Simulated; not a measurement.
# Ta, PBE with spin-orbit coupling: a self-consistent calculation at fixed positions

Program: an electronic-structure code (development build), plane waves with its own PAW datasets. The cell is a known structure type with other elements put in, then strained and with its atoms displaced. It was generated, and needn't be a real material.

## Input

Lengths are in Å, energies in eV and positions fractional. Keys for the starting density, mixing and convergence are left out.

```yaml
crystal:
  lattice:
    - [-1.589239, 1.598687, 1.5181]
    - [1.602602, -1.629138, 1.561913]
    - [1.577354, 1.617253, -1.54855]
  atoms:
    - { symbol: Ta, position: [0.02071, 0.9729, 0.002448] }
kpoints:
  mp_grid: { grid: [8, 8, 8], shift: [0.0, 0.5, 0.5] }
magnetization:
  noncollinear: true
  spin_orbit: true
scf:
  occupations: { method: fermi_dirac, width: 0.0137 }
hamiltonian:
  pseudopotentials: { kind: paw_fr }
  xc: pbe
basis:
  ecutwfc: 420
```

## Result

- Free energy: -9954.5292 eV per cell, -9954.5292 eV per atom (its zero depends on the PAW datasets)
- Energy extrapolated to zero smearing: -9954.5288 eV per cell
- Valence electrons: 13
- k-points at the start of the run: 256
- Spin: spinor wavefunctions, with every site's spin moment under 0.01 μB

Electrons near each atom are the smooth valence density's integral over a sphere (radii in Å: Ta 1.40). The spheres may overlap, only waves up to 11 Å⁻¹ are summed, and the values aren't ionic charges.

| Atom | Electrons |
|---|---|
| Ta 1 | 11.75 |

Long-wave Fourier components of the smooth valence density, as its integral over the cell times exp(-iG·r), in electrons:

| h k l | d, Å | Re | Im |
|---|---|---|---|
| 1 -1 0 | 2.269 | 4.19 | -1.30 |
| 0 0 1 | 2.253 | 4.33 | -0.07 |
| 0 1 -1 | 2.246 | 4.24 | 0.80 |
| 0 1 0 | 2.221 | 4.16 | 0.71 |
| 1 0 0 | 2.203 | 4.12 | -0.54 |
| 1 0 -1 | 2.203 | 4.12 | -0.47 |
| 1 -1 1 | 1.608 | 1.87 | -0.61 |
| 1 -1 -1 | 1.590 | 1.82 | -0.53 |
| 1 1 -1 | 1.540 | 1.71 | 0.10 |
| 1 -2 1 | 1.314 | 0.77 | -0.40 |
| 1 -2 0 | 1.305 | 0.73 | -0.37 |
| 0 1 -2 | 1.304 | 0.81 | 0.17 |
| 2 -1 0 | 1.293 | 0.71 | -0.33 |
| 1 0 1 | 1.291 | 0.76 | -0.11 |

This state isn't known to be the ground state.
